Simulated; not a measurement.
# Se6Ga6, a composed functional: a self-consistent calculation at fixed positions

Program: an electronic-structure code (development build), plane waves with its own PAW datasets. The cell is a known structure type with other elements put in, then strained and with its atoms displaced. It was generated, and needn't be a real material.

## Input

Lengths are in Å, energies in eV and positions fractional. Keys for the starting density, mixing and convergence are left out.

```yaml
crystal:
  lattice:
    - [-0.013624, 4.100343, 0.03434]
    - [8.349617, -2.07925, -0.0125]
    - [-2.505736, -0.076587, -9.513193]
  atoms:
    - { symbol: Se, position: [0.552156, 0.917442, 0.199852] }
    - { symbol: Se, position: [0.506052, 0.069225, 0.819049] }
    - { symbol: Se, position: [0.199543, 0.356624, 0.556043] }
    - { symbol: Se, position: [0.833169, 0.644887, 0.433964] }
    - { symbol: Ga, position: [0.758709, 0.528628, 0.230168] }
    - { symbol: Ga, position: [0.290423, 0.419499, 0.790169] }
    - { symbol: Ga, position: [0.407081, 0.893174, 0.434204] }
    - { symbol: Ga, position: [0.464336, 0.15637, 0.610387] }
    - { symbol: Se, position: [0.222859, 0.362478, 0.192477] }
    - { symbol: Se, position: [0.880392, 0.664165, 0.829582] }
    - { symbol: Ga, position: [0.877156, 0.734173, 0.095323] }
    - { symbol: Ga, position: [0.144666, 0.285593, 0.922229] }
kpoints:
  mp_grid: { grid: [5, 3, 2], shift: [0.0, 0.5, 0.5] }
magnetization:
  spin_polarized: false
scf:
  occupations: { method: gaussian, width: 0.0349 }
  lower_state_search: "off"
hamiltonian:
  pseudopotentials: { kind: paw }
  xc: { exchange: { rpw86: 0.4, rpbe: 0.6 }, correlation: lda }
total_charge: 1
basis:
  ecutwfc: 420
```

## Result

- Free energy: -56152.1889 eV per cell, -4679.3491 eV per atom (its zero depends on the PAW datasets)
- Energy extrapolated to zero smearing: -56152.1877 eV per cell
- Valence electrons: 173
- k-points at the start of the run: 15
- Spin: not polarised

Electrons near each atom are the smooth valence density's integral over a sphere (radii in Å: Se 1.40, Ga 1.40). The spheres may overlap, only waves up to 11 Å⁻¹ are summed, and the values aren't ionic charges.

| Atom | Electrons |
|---|---|
| Se 1 | 15.01 |
| Se 2 | 14.94 |
| Se 3 | 15.06 |
| Se 4 | 15.29 |
| Ga 5 | 12.73 |
| Ga 6 | 12.55 |
| Ga 7 | 11.84 |
| Ga 8 | 12.05 |
| Se 9 | 15.04 |
| Se 10 | 14.83 |
| Ga 11 | 11.98 |
| Ga 12 | 12.30 |

Long-wave Fourier components of the smooth valence density, as its integral over the cell times exp(-iG·r), in electrons:

| h k l | d, Å | Re | Im |
|---|---|---|---|
| 0 0 1 | 9.511 | 0.49 | -0.94 |
| 0 1 0 | 8.066 | -19.6 | -3.25 |
| 0 1 -1 | 7.112 | -30.3 | -3.02 |
| 0 1 1 | 5.498 | 26.0 | 5.03 |
| 0 0 2 | 4.755 | -18.4 | 4.83 |
| 0 1 -2 | 4.649 | 19.6 | 3.46 |
| 0 2 -1 | 4.109 | -32.0 | 8.55 |
| 0 2 0 | 4.033 | -5.34 | 10.5 |
| 1 -1 0 | 3.984 | 9.83 | -10.8 |
| 1 0 0 | 3.963 | -9.96 | -8.90 |
| 1 0 -1 | 3.766 | -6.24 | 9.07 |
| 1 -1 1 | 3.737 | 16.3 | 6.13 |
| 0 1 2 | 3.704 | -8.86 | 1.36 |
| 1 -1 -1 | 3.616 | 5.06 | 7.05 |

This state isn't known to be the ground state.
